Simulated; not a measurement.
# Ba2Zr2F12, a composed functional: a self-consistent calculation at fixed positions

Program: an electronic-structure code (development build), plane waves with its own PAW datasets. The cell is disordered. It was generated, and needn't be a real material.

## Input

Lengths are in Å, energies in eV and positions fractional. Keys for the starting density, mixing and convergence are left out.

```yaml
crystal:
  lattice:
    - [6.084084, -0.608846, 1.731302]
    - [-0.075069, 5.783545, -0.705868]
    - [0.116557, 0.079614, 7.07107]
  atoms:
    - { symbol: Ba, position: [0.119976, 0.332726, 0.342611] }
    - { symbol: Ba, position: [0.572066, 0.948776, 0.072346] }
    - { symbol: Zr, position: [0.403336, 0.035174, 0.597905] }
    - { symbol: Zr, position: [0.863148, 0.817648, 0.576728] }
    - { symbol: F, position: [0.083026, 0.576204, 0.741279] }
    - { symbol: F, position: [0.118581, 0.696258, 0.112765] }
    - { symbol: F, position: [0.01981, 0.143171, 0.789693] }
    - { symbol: F, position: [0.665974, 0.405823, 0.442194] }
    - { symbol: F, position: [0.261139, 0.747752, 0.865855] }
    - { symbol: F, position: [0.808995, 0.570926, 0.064103] }
    - { symbol: F, position: [0.22822, 0.160796, 0.950378] }
    - { symbol: F, position: [0.022126, 0.88416, 0.986922] }
    - { symbol: F, position: [0.250225, 0.395075, 0.802939] }
    - { symbol: F, position: [0.473593, 0.548392, 0.634843] }
    - { symbol: F, position: [0.532941, 0.460951, 0.074532] }
    - { symbol: F, position: [0.796186, 0.486287, 0.818312] }
kpoints:
  mp_grid: { grid: [3, 3, 3], shift: [0.5, 0.0, 0.5] }
magnetization:
  spin_polarized: false
scf:
  occupations: { method: fermi_dirac }
  lower_state_search: "off"
hamiltonian:
  pseudopotentials: { kind: paw }
  xc: { exchange: { slater: 0.28, rpw86: 0.72 }, correlation: pbe }
basis:
  ecutwfc: 420
```

## Result

- Free energy: -29843.7011 eV per cell, -1865.2313 eV per atom (its zero depends on the PAW datasets)
- Energy extrapolated to zero smearing: -29843.4352 eV per cell
- Valence electrons: 128
- k-points at the start of the run: 14
- Spin: not polarised

Electrons near each atom are the smooth valence density's integral over a sphere (radii in Å: Ba 1.40, Zr 1.40, F 0.96). The spheres may overlap, only waves up to 11 Å⁻¹ are summed, and the values aren't ionic charges.

| Atom | Electrons |
|---|---|
| Ba 1 | 7.30 |
| Ba 2 | 7.30 |
| Zr 3 | 9.59 |
| Zr 4 | 9.62 |
| F 5 | 6.59 |
| F 6 | 6.60 |
| F 7 | 6.61 |
| F 8 | 6.62 |
| F 9 | 6.65 |
| F 10 | 6.54 |
| F 11 | 6.62 |
| F 12 | 6.61 |
| F 13 | 6.59 |
| F 14 | 6.60 |
| F 15 | 6.60 |
| F 16 | 6.57 |

Long-wave Fourier components of the smooth valence density, as its integral over the cell times exp(-iG·r), in electrons:

| h k l | d, Å | Re | Im |
|---|---|---|---|
| 0 0 1 | 6.756 | 16.1 | 26.3 |
| 1 0 0 | 6.048 | 9.19 | -10.6 |
| 0 1 0 | 5.753 | -15.2 | 7.01 |
| 1 0 1 | 5.290 | 20.5 | -2.57 |
| 0 1 -1 | 4.549 | -0.14 | 8.03 |
| 1 -1 0 | 4.429 | 8.56 | -17.0 |
| 1 -1 1 | 4.241 | -3.98 | -2.33 |
| 0 1 1 | 4.229 | -3.05 | 6.23 |
| 1 0 -1 | 3.992 | -1.28 | -15.1 |
| 1 1 0 | 3.949 | -2.81 | -0.94 |
| 1 1 1 | 3.620 | 5.70 | -2.26 |
| 0 0 2 | 3.378 | 9.38 | -7.62 |
| 1 0 2 | 3.372 | -0.37 | 24.9 |
| 1 -1 -1 | 3.330 | 3.71 | -8.85 |

This state isn't known to be the ground state.
